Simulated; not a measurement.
# Sm2Cl4, r2SCAN +U: a self-consistent calculation at fixed positions

Program: an electronic-structure code (development build), plane waves with its own PAW datasets. The cell is a known structure type with other elements put in, at an estimated volume. It was generated, and needn't be a real material.

## Input

Lengths are in Å, energies in eV and positions fractional. Keys for the starting density, mixing and convergence are left out.

```yaml
crystal:
  lattice:
    - [3.52932854, 3.52932854, 0.0]
    - [-3.52932854, 3.52932854, 0.0]
    - [0.0, 0.0, 7.05865708]
  atoms:
    - { symbol: Sm, position: [0.0, 0.0, 0.0], spin: 6.0 }
    - { symbol: Sm, position: [0.5, 0.5, 0.5], spin: 6.0 }
    - { symbol: Cl, position: [0.5, 0.0, 0.25] }
    - { symbol: Cl, position: [0.0, 0.5, 0.75] }
    - { symbol: Cl, position: [0.5, 0.0, 0.75] }
    - { symbol: Cl, position: [0.0, 0.5, 0.25] }
kpoints:
  mp_grid: { grid: [4, 4, 3], shift: [0.0, 0.0, 0.5] }
magnetization:
  spin_polarized: true
scf:
  occupations: { method: gaussian, width: 0.03 }
hamiltonian:
  pseudopotentials: { kind: paw }
  xc: r2scan
  hubbard:
    projectors: all-electron-ortho-atomic
    sites: [{ species: Sm, l: f, u_eff: 3.53 }]
basis:
  ecutwfc: 500
```

## Result

- Free energy: -20866.6777 eV per cell, -3477.7796 eV per atom (its zero depends on the PAW datasets)
- Energy extrapolated to zero smearing: -20866.6777 eV per cell
- Valence electrons: 60
- k-points at the start of the run: 12
- Spin: collinear
- Total spin moment of the cell: about 12.0 μB

Electrons near each atom are the smooth valence density's integral over a sphere (radii in Å: Sm 1.40, Cl 1.28). The spheres may overlap, only waves up to 11 Å⁻¹ are summed, and the values aren't ionic charges. The spin moments are the program's own, from other spheres that don't overlap.

| Atom | Electrons | Spin moment, μB |
|---|---|---|
| Sm 1 | 13.72 | 5.92 |
| Sm 2 | 13.72 | 5.92 |
| Cl 3 | 6.26 | -0.02 |
| Cl 4 | 6.26 | -0.02 |
| Cl 5 | 6.26 | -0.02 |
| Cl 6 | 6.26 | -0.02 |

Long-wave Fourier components of the smooth valence density, as the integral over the cell of the density times exp(-iG·r), in electrons:

| h k l | d, Å | Re | Im |
|---|---|---|---|
| 0 1 1 | 4.075 | 22.2 | 0.00 |
| 0 1 -1 | 4.075 | 22.2 | 0.00 |
| 1 0 1 | 4.075 | 22.2 | 0.00 |
| 1 0 -1 | 4.075 | 22.2 | 0.00 |
| 0 0 2 | 3.529 | 2.87 | 0.00 |
| 1 1 0 | 3.529 | 2.87 | 0.00 |
| 1 -1 0 | 3.529 | 2.87 | 0.00 |
| 0 2 0 | 2.496 | 25.0 | 0.00 |
| 1 1 2 | 2.496 | 25.0 | 0.00 |
| 1 1 -2 | 2.496 | 25.0 | 0.00 |
| 1 -1 2 | 2.496 | 25.0 | 0.00 |
| 1 -1 -2 | 2.496 | 25.0 | 0.00 |
| 2 0 0 | 2.496 | 25.0 | 0.00 |
| 0 1 3 | 2.128 | 11.8 | 0.00 |

This state isn't known to be the ground state. An open f shell has many self-consistent states, and a run often ends in a higher one.
